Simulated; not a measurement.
# O2Yb2Be2, PBE: a self-consistent calculation at fixed positions

Program: an electronic-structure code (development build), plane waves with its own PAW datasets. The cell is a known structure type with other elements put in, at an estimated volume. It was generated, and needn't be a real material.

## Input

Lengths are in Å, energies in eV and positions fractional. Keys for the starting density, mixing and convergence are left out.

```yaml
crystal:
  lattice:
    - [3.363685, 0.0, 0.0]
    - [0.0, 3.363685, 0.0]
    - [0.0, 0.0, 7.633264]
  atoms:
    - { symbol: O, position: [0.0, 0.0, 0.0] }
    - { symbol: O, position: [0.5, 0.5, 0.0] }
    - { symbol: Yb, position: [0.0, 0.5, 0.1311], spin: 1.0 }
    - { symbol: Yb, position: [0.5, 0.0, 0.8689], spin: 1.0 }
    - { symbol: Be, position: [0.0, 0.5, 0.6699] }
    - { symbol: Be, position: [0.5, 0.0, 0.3301] }
kpoints:
  mp_grid: { grid: [5, 5, 3], shift: [0.0, 0.0, 0.0] }
magnetization:
  spin_polarized: true
scf:
  occupations: { method: fermi_dirac }
hamiltonian:
  pseudopotentials: { kind: paw }
  xc: pbe
basis:
  ecutwfc: 420
```

## Result

- Free energy: -28906.8878 eV per cell, -4817.8146 eV per atom (its zero depends on the PAW datasets)
- Energy extrapolated to zero smearing: -28906.7629 eV per cell
- Valence electrons: 64
- k-points at the start of the run: 12
- Spin: collinear
- Total spin moment of the cell: about 0.4 μB

Electrons near each atom are the smooth valence density's integral over a sphere (radii in Å: O 0.95, Yb 1.40, Be 1.31). The spheres may overlap, only waves up to 11 Å⁻¹ are summed, and the values aren't ionic charges. The spin moments are the program's own, from other spheres that don't overlap.

| Atom | Electrons | Spin moment, μB |
|---|---|---|
| O 1 | 6.08 | 0.02 |
| O 2 | 6.08 | 0.02 |
| Yb 3 | 23.30 | 0.21 |
| Yb 4 | 23.30 | 0.21 |
| Be 5 | 1.35 | -0.01 |
| Be 6 | 1.35 | -0.01 |

Long-wave Fourier components of the smooth valence density, as its integral over the cell times exp(-iG·r), in electrons:

| h k l | d, Å | Re | Im |
|---|---|---|---|
| 0 0 1 | 7.633 | 40.3 | 0.00 |
| 0 0 2 | 3.817 | 6.24 | 0.00 |
| 0 1 1 | 3.078 | 0.00 | 23.6 |
| 0 1 -1 | 3.078 | 0.00 | -23.6 |
| 1 0 1 | 3.078 | 0.00 | -23.6 |
| 1 0 -1 | 3.078 | 0.00 | 23.6 |
| 0 0 3 | 2.544 | -14.5 | 0.00 |
| 0 1 2 | 2.523 | 0.00 | 29.5 |
| 0 1 -2 | 2.523 | 0.00 | -29.5 |
| 1 0 2 | 2.523 | 0.00 | -29.5 |
| 1 0 -2 | 2.523 | 0.00 | 29.5 |
| 1 1 0 | 2.378 | -20.4 | 0.00 |
| 1 -1 0 | 2.378 | -20.4 | 0.00 |
| 1 1 1 | 2.271 | -11.0 | 0.00 |

This state isn't known to be the ground state.
